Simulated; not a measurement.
# KAlS2O8, r2SCAN: a self-consistent calculation at fixed positions

Program: an electronic-structure code (development build), plane waves with its own PAW datasets. The cell matches entry 1011235 of the Crystallography Open Database, at 0.976 times its volume per atom.

## Input

Lengths are in Å, energies in eV and positions fractional. Keys for the starting density, mixing and convergence are left out.

```yaml
crystal:
  lattice:
    - [4.668262, 0.0, 0.0]
    - [-2.334131, 4.042838, 0.0]
    - [0.0, 0.0, 7.896167]
  atoms:
    - { symbol: K, position: [0.0, 0.0, 0.0] }
    - { symbol: Al, position: [0.0, 0.0, 0.5] }
    - { symbol: S, position: [0.3333, 0.6667, 0.222] }
    - { symbol: S, position: [0.6667, 0.3333, 0.778] }
    - { symbol: O, position: [0.3333, 0.6667, 0.016] }
    - { symbol: O, position: [0.6667, 0.3333, 0.984] }
    - { symbol: O, position: [0.328, 0.344, 0.317] }
    - { symbol: O, position: [0.656, 0.984, 0.317] }
    - { symbol: O, position: [0.016, 0.672, 0.317] }
    - { symbol: O, position: [0.344, 0.328, 0.683] }
    - { symbol: O, position: [0.984, 0.656, 0.683] }
    - { symbol: O, position: [0.672, 0.016, 0.683] }
kpoints:
  mp_grid: { grid: [5, 5, 3], shift: [0.0, 0.0, 0.0] }
magnetization:
  spin_polarized: false
scf:
  occupations: { method: fermi_dirac }
  lower_state_search: "off"
hamiltonian:
  pseudopotentials: { kind: paw }
  xc: r2scan
basis:
  ecutwfc: 500
```

## Result

- Free energy: -8438.0664 eV per cell, -703.1722 eV per atom (its zero depends on the PAW datasets)
- Energy extrapolated to zero smearing: -8438.0664 eV per cell
- Valence electrons: 72
- k-points at the start of the run: 24
- Spin: not polarised

Electrons near each atom are the smooth valence density's integral over a sphere (radii in Å: K 1.40, Al 1.40, S 1.32, O 0.95). The spheres may overlap, only waves up to 11 Å⁻¹ are summed, and the values aren't ionic charges.

| Atom | Electrons |
|---|---|
| K 1 | 7.92 |
| Al 2 | 1.86 |
| S 3 | 7.20 |
| S 4 | 7.20 |
| O 5 | 5.67 |
| O 6 | 5.67 |
| O 7 | 5.70 |
| O 8 | 5.70 |
| O 9 | 5.70 |
| O 10 | 5.70 |
| O 11 | 5.70 |
| O 12 | 5.70 |

Long-wave Fourier components of the smooth valence density, as its integral over the cell times exp(-iG·r), in electrons:

| h k l | d, Å | Re | Im |
|---|---|---|---|
| 0 0 1 | 7.896 | 4.98 | 0.00 |
| 0 1 0 | 4.043 | -1.61 | 0.00 |
| 1 0 0 | 4.043 | -1.61 | 0.00 |
| 1 -1 0 | 4.043 | -1.62 | 0.00 |
| 0 0 2 | 3.948 | -9.60 | 0.00 |
| 0 1 1 | 3.599 | 7.12 | 0.00 |
| 0 1 -1 | 3.599 | -7.01 | 0.00 |
| 1 0 1 | 3.599 | -7.01 | 0.00 |
| 1 0 -1 | 3.599 | 7.12 | 0.00 |
| 1 -1 1 | 3.599 | 7.11 | 0.00 |
| 1 -1 -1 | 3.599 | -7.02 | 0.00 |
| 0 1 2 | 2.825 | 4.40 | 0.00 |
| 0 1 -2 | 2.825 | 1.02 | 0.00 |
| 1 0 2 | 2.825 | 1.02 | 0.00 |

This state isn't known to be the ground state.
